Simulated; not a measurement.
# As4Mn4O14Ir, revPBE: a self-consistent calculation at fixed positions

Program: an electronic-structure code (development build), plane waves with its own PAW datasets. The cell is a crystal's, with a point defect. It was generated, and needn't be a real material.

## Input

Lengths are in Å, energies in eV and positions fractional. Keys for the starting density, mixing and convergence are left out.

```yaml
crystal:
  lattice:
    - [3.433672, 4.396612, 0.20931]
    - [2.47134, -4.260575, 4.710375]
    - [4.278229, -4.441919, -4.657451]
  atoms:
    - { symbol: As, position: [0.769975, 0.679637, 0.088141] }
    - { symbol: As, position: [0.770711, 0.186426, 0.591583] }
    - { symbol: As, position: [0.228049, 0.812483, 0.402761] }
    - { symbol: As, position: [0.222013, 0.315786, 0.902394] }
    - { symbol: Mn, position: [0.684466, 0.648883, 0.646009] }
    - { symbol: Mn, position: [0.687353, 0.15465, 0.15513] }
    - { symbol: Mn, position: [0.305234, 0.848129, 0.839143] }
    - { symbol: Mn, position: [0.306963, 0.345655, 0.339372] }
    - { symbol: O, position: [0.601141, 0.945352, 0.657428] }
    - { symbol: O, position: [0.616465, 0.450541, 0.162801] }
    - { symbol: O, position: [0.394819, 0.556919, 0.832287] }
    - { symbol: O, position: [0.399792, 0.053899, 0.338468] }
    - { symbol: O, position: [0.004673, 0.749237, 0.253588] }
    - { symbol: O, position: [0.009343, 0.247753, 0.758873] }
    - { symbol: O, position: [0.59822, 0.849542, 0.071978] }
    - { symbol: O, position: [0.606726, 0.349054, 0.568707] }
    - { symbol: O, position: [0.070973, 0.809088, 0.587188] }
    - { symbol: O, position: [0.067015, 0.313097, 0.077254] }
    - { symbol: O, position: [0.386147, 0.647737, 0.428518] }
    - { symbol: O, position: [0.395301, 0.140475, 0.93211] }
    - { symbol: O, position: [0.926555, 0.697088, 0.909537] }
    - { symbol: O, position: [0.93059, 0.19682, 0.412094] }
    - { symbol: Ir, position: [0.221243, 0.638496, 0.131885] }
kpoints:
  mp_grid: { grid: [4, 3, 3], shift: [0.5, 0.5, 0.5] }
magnetization:
  spin_polarized: false
scf:
  occupations: { method: fermi_dirac }
  lower_state_search: "off"
hamiltonian:
  pseudopotentials: { kind: paw }
  xc: revpbe
total_charge: -2
basis:
  ecutwfc: 420
```

## Result

- Free energy: -54906.6471 eV per cell, -2387.2455 eV per atom (its zero depends on the PAW datasets)
- Energy extrapolated to zero smearing: -54906.1947 eV per cell
- Valence electrons: 223
- k-points at the start of the run: 18
- Spin: not polarised

Electrons near each atom are the smooth valence density's integral over a sphere (radii in Å: As 1.40, Mn 1.40, O 0.95, Ir 1.40). The spheres may overlap, only waves up to 11 Å⁻¹ are summed, and the values aren't ionic charges.

| Atom | Electrons |
|---|---|
| As 1 | 17.09 |
| As 2 | 16.86 |
| As 3 | 17.52 |
| As 4 | 17.37 |
| Mn 5 | 14.28 |
| Mn 6 | 14.28 |
| Mn 7 | 14.44 |
| Mn 8 | 14.42 |
| O 9 | 5.76 |
| O 10 | 5.84 |
| O 11 | 5.75 |
| O 12 | 5.77 |
| O 13 | 6.17 |
| O 14 | 6.15 |
| O 15 | 5.84 |
| O 16 | 5.93 |
| O 17 | 5.72 |
| O 18 | 5.80 |
| O 19 | 5.97 |
| O 20 | 5.80 |
| O 21 | 5.78 |
| O 22 | 5.74 |
| Ir 23 | 16.45 |

Long-wave Fourier components of the smooth valence density, as its integral over the cell times exp(-iG·r), in electrons:

| h k l | d, Å | Re | Im |
|---|---|---|---|
| 0 0 1 | 7.607 | 9.93 | -11.5 |
| 0 1 0 | 6.566 | -10.6 | 11.5 |
| 1 0 0 | 5.385 | -13.4 | -14.8 |
| 0 1 1 | 5.281 | -12.0 | 13.7 |
| 1 -1 0 | 4.727 | -13.7 | 6.38 |
| 0 1 -1 | 4.709 | -10.9 | -0.75 |
| 1 0 -1 | 4.628 | 11.7 | -7.89 |
| 1 -1 -1 | 4.371 | 12.0 | -5.34 |
| 1 0 1 | 4.194 | -5.80 | -9.70 |
| 0 0 2 | 3.803 | 1.77 | -11.4 |
| 1 1 0 | 3.764 | 7.97 | 7.35 |
| 1 -1 1 | 3.734 | 1.36 | 12.9 |
| 0 1 2 | 3.469 | 9.26 | 7.98 |
| 1 1 -1 | 3.382 | -60.5 | 9.92 |

This state isn't known to be the ground state.
